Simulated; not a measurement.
# F5Bi, PBE: a self-consistent calculation at fixed positions

Program: an electronic-structure code (development build), plane waves with its own PAW datasets. The cell is strained, with displaced atoms. It was generated, and needn't be a real material.

## Input

Lengths are in Å, energies in eV and positions fractional. Keys for the starting density, mixing and convergence are left out.

```yaml
crystal:
  lattice:
    - [0.018646, -0.01324, 4.174045]
    - [3.259291, -3.263516, 2.111833]
    - [3.163832, 3.186703, -2.082817]
  atoms:
    - { symbol: F, position: [0.105413, 0.172656, 0.382046] }
    - { symbol: F, position: [0.259144, 0.619469, 0.150668] }
    - { symbol: F, position: [0.905043, 0.84276, 0.617527] }
    - { symbol: F, position: [0.73237, 0.394301, 0.846362] }
    - { symbol: Bi, position: [0.000799, 0.99767, 0.994999] }
    - { symbol: F, position: [0.51552, 0.990573, 0.997585] }
kpoints:
  mp_grid: { grid: [5, 4, 4], shift: [0.0, 0.0, 0.0] }
magnetization:
  spin_polarized: false
scf:
  occupations: { method: fermi_dirac }
  lower_state_search: "off"
hamiltonian:
  pseudopotentials: { kind: paw }
  xc: pbe
basis:
  ecutwfc: 420
```

## Result

- Free energy: -16434.3438 eV per cell, -2739.0573 eV per atom (its zero depends on the PAW datasets)
- Energy extrapolated to zero smearing: -16434.3438 eV per cell
- Valence electrons: 50
- k-points at the start of the run: 42
- Spin: not polarised

Electrons near each atom are the smooth valence density's integral over a sphere (radii in Å: F 0.96, Bi 1.40). The spheres may overlap, only waves up to 11 Å⁻¹ are summed, and the values aren't ionic charges.

| Atom | Electrons |
|---|---|
| F 1 | 6.71 |
| F 2 | 6.74 |
| F 3 | 6.76 |
| F 4 | 6.70 |
| Bi 5 | 13.76 |
| F 6 | 6.77 |

Long-wave Fourier components of the smooth valence density, as the integral over the cell of the density times exp(-iG·r), in electrons:

| h k l | d, Å | Re | Im |
|---|---|---|---|
| 0 1 0 | 4.601 | 13.6 | 0.61 |
| 0 0 1 | 4.492 | 14.7 | 0.47 |
| 1 1 0 | 3.514 | 10.3 | 0.25 |
| 1 1 -1 | 3.512 | 9.79 | -0.55 |
| 1 0 0 | 3.492 | 11.5 | 0.20 |
| 1 0 -1 | 3.486 | 9.67 | 0.58 |
| 0 1 -1 | 3.218 | 5.22 | 0.57 |
| 0 1 1 | 3.211 | 4.08 | 1.27 |
| 1 2 -1 | 2.395 | 5.19 | -0.90 |
| 1 2 0 | 2.394 | -16.5 | 1.70 |
| 1 -1 0 | 2.373 | 4.31 | 0.36 |
| 1 -1 -1 | 2.370 | -16.8 | -0.18 |
| 1 1 1 | 2.357 | 4.64 | 0.73 |
| 1 1 -2 | 2.355 | -16.4 | 1.09 |

This state isn't known to be the ground state.
